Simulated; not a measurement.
# AuCrS2, PBE +U: a self-consistent calculation at fixed positions

Program: an electronic-structure code (development build), plane waves with its own PAW datasets. The cell is strained, with displaced atoms. It was generated, and needn't be a real material.

## Input

Lengths are in Å, energies in eV and positions fractional. Keys for the starting density, mixing and convergence are left out.

```yaml
crystal:
  lattice:
    - [1.692092, 2.92496, 0.002851]
    - [-1.690544, 2.924066, 0.002147]
    - [-1.689613, 0.980316, 6.945683]
  atoms:
    - { symbol: Au, position: [0.75013, 0.335309, 0.50836] }
    - { symbol: Cr, position: [0.339798, 0.349399, 0.991994], spin: 3, spin_axis: [0.83058, -0.20018, 0.51967] }
    - { symbol: S, position: [0.948481, 0.134274, 0.80945] }
    - { symbol: S, position: [0.729997, 0.55757, 0.199748] }
kpoints:
  mp_grid: { grid: [6, 6, 3], shift: [0.0, 0.0, 0.0] }
magnetization:
  noncollinear: true
  spin_orbit: false
scf:
  occupations: { method: fermi_dirac, width: 0.0484 }
hamiltonian:
  pseudopotentials: { kind: paw }
  xc: pbe
  hubbard: { projectors: atomic, sites: [{ species: Cr, l: d, u_eff: 3.2 }] }
basis:
  ecutwfc: 420
```

## Result

- Free energy: -18330.1777 eV per cell, -4582.5444 eV per atom (its zero depends on the PAW datasets)
- Energy extrapolated to zero smearing: -18330.1776 eV per cell
- Valence electrons: 45
- k-points at the start of the run: 108
- Spin: spinor wavefunctions
- Total spin moment of the cell: about (2.5, -0.6, 1.6) μB

Electrons near each atom are the smooth valence density's integral over a sphere (radii in Å: Au 1.40, Cr 1.40, S 1.32). The spheres may overlap, only waves up to 11 Å⁻¹ are summed, and the values aren't ionic charges. The spin moments are the program's own, under a smooth weight round each atom that overlaps its neighbours', so an atom can show some of a neighbour's spin and they needn't add up to the total.

| Atom | Electrons | Spin moment (x, y, z), μB |
|---|---|---|
| Au 1 | 18.19 | -0.01, 0.00, -0.01 |
| Cr 2 | 13.60 | 2.29, -0.55, 1.44 |
| S 3 | 5.86 | 0.02, 0.00, 0.01 |
| S 4 | 5.69 | -0.01, 0.00, -0.01 |

Eigenvalues of the Hubbard occupation matrices (spin and orbital together):

- Cr 2 3d: 0.12 0.15 0.15 0.46 0.48 0.68 0.68 0.98 0.98 0.99

Long-wave Fourier components of the smooth valence density, as its integral over the cell times exp(-iG·r), in electrons:

| h k l | d, Å | Re | Im |
|---|---|---|---|
| 0 0 1 | 6.945 | -0.94 | 1.43 |
| 0 0 2 | 3.473 | 18.2 | -0.08 |
| 1 0 0 | 2.901 | -2.84 | 6.79 |
| 0 1 1 | 2.899 | 3.73 | 5.01 |
| 1 1 0 | 2.895 | 7.85 | -0.89 |
| 1 0 -1 | 2.819 | -5.42 | -19.7 |
| 0 1 0 | 2.818 | -11.5 | -17.7 |
| 1 1 1 | 2.817 | -13.4 | 15.6 |
| 1 0 1 | 2.554 | -2.86 | -14.5 |
| 0 1 2 | 2.553 | -8.24 | -12.8 |
| 1 1 -1 | 2.548 | -10.1 | 9.63 |
| 1 1 2 | 2.396 | 2.60 | 4.45 |
| 0 1 -1 | 2.395 | -2.39 | -0.67 |
| 1 0 -2 | 2.395 | -7.38 | 0.14 |

This state isn't known to be the ground state.
